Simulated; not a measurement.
# Mg5Ca, PBE: a self-consistent calculation at fixed positions

Program: an electronic-structure code (development build), plane waves with its own PAW datasets. The cell is a known structure type with other elements put in, at an estimated volume. It was generated, and needn't be a real material.

## Input

Lengths are in Å, energies in eV and positions fractional. Keys for the starting density, mixing and convergence are left out.

```yaml
crystal:
  lattice:
    - [0.0, 3.698192, 3.698192]
    - [3.698192, 0.0, 3.698192]
    - [3.698192, 3.698192, 0.0]
  atoms:
    - { symbol: Mg, position: [0.25, 0.25, 0.25] }
    - { symbol: Ca, position: [0.0, 0.0, 0.0] }
    - { symbol: Mg, position: [0.625, 0.625, 0.625] }
    - { symbol: Mg, position: [0.125, 0.625, 0.625] }
    - { symbol: Mg, position: [0.625, 0.625, 0.125] }
    - { symbol: Mg, position: [0.625, 0.125, 0.625] }
kpoints:
  mp_grid: { grid: [4, 4, 4], shift: [0.0, 0.0, 0.0] }
magnetization:
  spin_polarized: false
scf:
  occupations: { method: fermi_dirac }
  lower_state_search: "off"
hamiltonian:
  pseudopotentials: { kind: paw }
  xc: pbe
basis:
  ecutwfc: 420
```

## Result

- Free energy: -11432.2302 eV per cell, -1905.3717 eV per atom (its zero depends on the PAW datasets)
- Energy extrapolated to zero smearing: -11432.1792 eV per cell
- Valence electrons: 60
- k-points at the start of the run: 8
- Spin: not polarised

Electrons near each atom are the smooth valence density's integral over a sphere (radii in Å: Mg 1.40, Ca 1.40). The spheres may overlap, only waves up to 11 Å⁻¹ are summed, and the values aren't ionic charges.

| Atom | Electrons |
|---|---|
| Mg 1 | 9.09 |
| Ca 2 | 8.74 |
| Mg 3 | 9.41 |
| Mg 4 | 9.41 |
| Mg 5 | 9.41 |
| Mg 6 | 9.41 |

Long-wave Fourier components of the smooth valence density, as its integral over the cell times exp(-iG·r), in electrons:

| h k l | d, Å | Re | Im |
|---|---|---|---|
| 0 1 0 | 4.270 | -4.39 | 3.43 |
| 1 0 0 | 4.270 | -4.39 | 3.43 |
| 0 0 1 | 4.270 | -4.39 | 3.43 |
| 1 1 1 | 4.270 | -4.39 | -3.43 |
| 1 1 0 | 3.698 | -1.22 | 0.00 |
| 0 1 1 | 3.698 | -1.22 | 0.00 |
| 1 0 1 | 3.698 | -1.22 | 0.00 |
| 1 -1 0 | 2.615 | 11.6 | 0.00 |
| 1 2 1 | 2.615 | 11.6 | 0.00 |
| 2 1 1 | 2.615 | 11.6 | 0.00 |
| 0 1 -1 | 2.615 | 11.6 | 0.00 |
| 1 0 -1 | 2.615 | 11.6 | 0.00 |
| 1 1 2 | 2.615 | 11.6 | 0.00 |
| 0 2 1 | 2.230 | 12.8 | 14.7 |

This state isn't known to be the ground state.
